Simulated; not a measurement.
# S8Zn2In4, BLYP: a self-consistent calculation at fixed positions

Program: an electronic-structure code (development build), plane waves with its own PAW datasets. The cell is strained, with displaced atoms. It was generated, and needn't be a real material.

## Input

Lengths are in Å, energies in eV and positions fractional. Keys for the starting density, mixing and convergence are left out.

```yaml
crystal:
  lattice:
    - [-0.093407, 5.284729, 5.201622]
    - [5.204988, -0.038876, 5.147091]
    - [5.271372, 5.296582, -0.105259]
  atoms:
    - { symbol: S, position: [0.393635, 0.36283, 0.391753] }
    - { symbol: S, position: [0.413767, 0.855447, 0.873315] }
    - { symbol: S, position: [0.38048, 0.397824, 0.833394] }
    - { symbol: S, position: [0.870551, 0.389716, 0.851347] }
    - { symbol: S, position: [0.834843, 0.394975, 0.381406] }
    - { symbol: S, position: [0.858118, 0.875971, 0.864591] }
    - { symbol: S, position: [0.346889, 0.826254, 0.415162] }
    - { symbol: S, position: [0.872013, 0.85476, 0.419302] }
    - { symbol: Zn, position: [0.497321, 0.520992, 0.449402] }
    - { symbol: Zn, position: [0.762366, 0.72457, 0.745684] }
    - { symbol: In, position: [0.11771, 0.135846, 0.106266] }
    - { symbol: In, position: [0.643283, 0.118851, 0.083375] }
    - { symbol: In, position: [0.062492, 0.141198, 0.651732] }
    - { symbol: In, position: [0.151595, 0.576676, 0.133962] }
kpoints:
  mp_grid: { grid: [3, 3, 3], shift: [0.0, 0.5, 0.0] }
magnetization:
  spin_polarized: false
scf:
  occupations: { method: cold, width: 0.1382 }
  lower_state_search: "off"
hamiltonian:
  pseudopotentials: { kind: paw }
  xc: blyp
basis:
  ecutwfc: 420
```

## Result

- Free energy: -36365.6057 eV per cell, -2597.5433 eV per atom (its zero depends on the PAW datasets)
- Energy extrapolated to zero smearing: -36365.6091 eV per cell
- Valence electrons: 124
- k-points at the start of the run: 14
- Spin: not polarised

Electrons near each atom are the smooth valence density's integral over a sphere (radii in Å: S 1.32, Zn 1.40, In 1.40). The spheres may overlap, only waves up to 11 Å⁻¹ are summed, and the values aren't ionic charges.

| Atom | Electrons |
|---|---|
| S 1 | 5.57 |
| S 2 | 5.36 |
| S 3 | 5.33 |
| S 4 | 5.65 |
| S 5 | 5.47 |
| S 6 | 5.48 |
| S 7 | 5.58 |
| S 8 | 5.47 |
| Zn 9 | 12.68 |
| Zn 10 | 12.38 |
| In 11 | 11.28 |
| In 12 | 11.36 |
| In 13 | 11.45 |
| In 14 | 11.31 |

Long-wave Fourier components of the smooth valence density, as its integral over the cell times exp(-iG·r), in electrons:

| h k l | d, Å | Re | Im |
|---|---|---|---|
| 0 0 1 | 6.160 | 4.57 | -0.13 |
| 1 0 0 | 6.142 | 5.67 | 0.67 |
| 0 1 0 | 6.056 | -2.76 | -4.21 |
| 1 1 1 | 5.997 | 0.81 | 1.62 |
| 1 0 1 | 5.310 | -5.53 | 4.10 |
| 0 1 1 | 5.283 | 4.19 | -0.26 |
| 1 1 0 | 5.225 | 3.84 | -1.23 |
| 1 0 -1 | 3.773 | 20.1 | -5.84 |
| 1 -1 0 | 3.755 | 18.4 | 9.55 |
| 0 1 -1 | 3.743 | 18.7 | -10.8 |
| 1 1 2 | 3.735 | 17.0 | 9.37 |
| 2 1 1 | 3.706 | 17.3 | 5.66 |
| 1 2 1 | 3.660 | 18.8 | -0.66 |
| 1 -1 -1 | 3.213 | -19.4 | -13.4 |

This state isn't known to be the ground state.
